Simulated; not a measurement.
# Cl2Y2, PBE: a self-consistent calculation at fixed positions

Program: an electronic-structure code (development build), plane waves with its own PAW datasets. The cell is disordered. It was generated, and needn't be a real material.

## Input

Lengths are in Å, energies in eV and positions fractional. Keys for the starting density, mixing and convergence are left out.

```yaml
crystal:
  lattice:
    - [5.167708, -1.427377, -0.794816]
    - [0.568411, 4.467001, -0.845625]
    - [-0.30316, -0.242575, 5.281135]
  atoms:
    - { symbol: Cl, position: [0.789046, 0.306482, 0.327305] }
    - { symbol: Cl, position: [0.09883, 0.719, 0.64715] }
    - { symbol: "Y", position: [0.246896, 0.018584, 0.236321] }
    - { symbol: "Y", position: [0.620828, 0.557611, 0.848476] }
kpoints:
  mp_grid: { grid: [4, 4, 4], shift: [0.5, 0.5, 0.0] }
magnetization:
  spin_polarized: false
scf:
  occupations: { method: fermi_dirac }
  lower_state_search: "off"
hamiltonian:
  pseudopotentials: { kind: paw }
  xc: pbe
basis:
  ecutwfc: 420
```

## Result

- Free energy: -9858.4779 eV per cell, -2464.6195 eV per atom (its zero depends on the PAW datasets)
- Energy extrapolated to zero smearing: -9858.3953 eV per cell
- Valence electrons: 36
- k-points at the start of the run: 32
- Spin: not polarised

Electrons near each atom are the smooth valence density's integral over a sphere (radii in Å: Cl 1.28, Y 1.40). The spheres may overlap, only waves up to 11 Å⁻¹ are summed, and the values aren't ionic charges.

| Atom | Electrons |
|---|---|
| Cl 1 | 6.24 |
| Cl 2 | 6.23 |
| Y 3 | 8.72 |
| Y 4 | 8.72 |

Long-wave Fourier components of the smooth valence density, as its integral over the cell times exp(-iG·r), in electrons:

| h k l | d, Å | Re | Im |
|---|---|---|---|
| 1 0 0 | 5.251 | 0.06 | -0.46 |
| 0 0 1 | 5.017 | -0.52 | -1.95 |
| 0 1 0 | 4.393 | -2.35 | 1.97 |
| 1 0 -1 | 4.114 | -1.40 | 3.74 |
| 0 1 -1 | 3.844 | 8.22 | 11.4 |
| 1 -1 0 | 3.678 | -0.88 | -12.2 |
| 1 0 1 | 3.281 | -8.37 | -0.40 |
| 1 1 -1 | 3.143 | 4.96 | -5.31 |
| 1 1 0 | 3.127 | 6.48 | -8.77 |
| 1 -1 1 | 3.062 | 4.31 | 4.43 |
| 0 1 1 | 2.943 | -8.93 | -7.64 |
| 1 -1 -1 | 2.879 | 7.40 | -3.99 |
| 2 0 0 | 2.625 | -5.77 | -5.87 |
| 2 0 -1 | 2.573 | -6.24 | -8.91 |

This state isn't known to be the ground state.
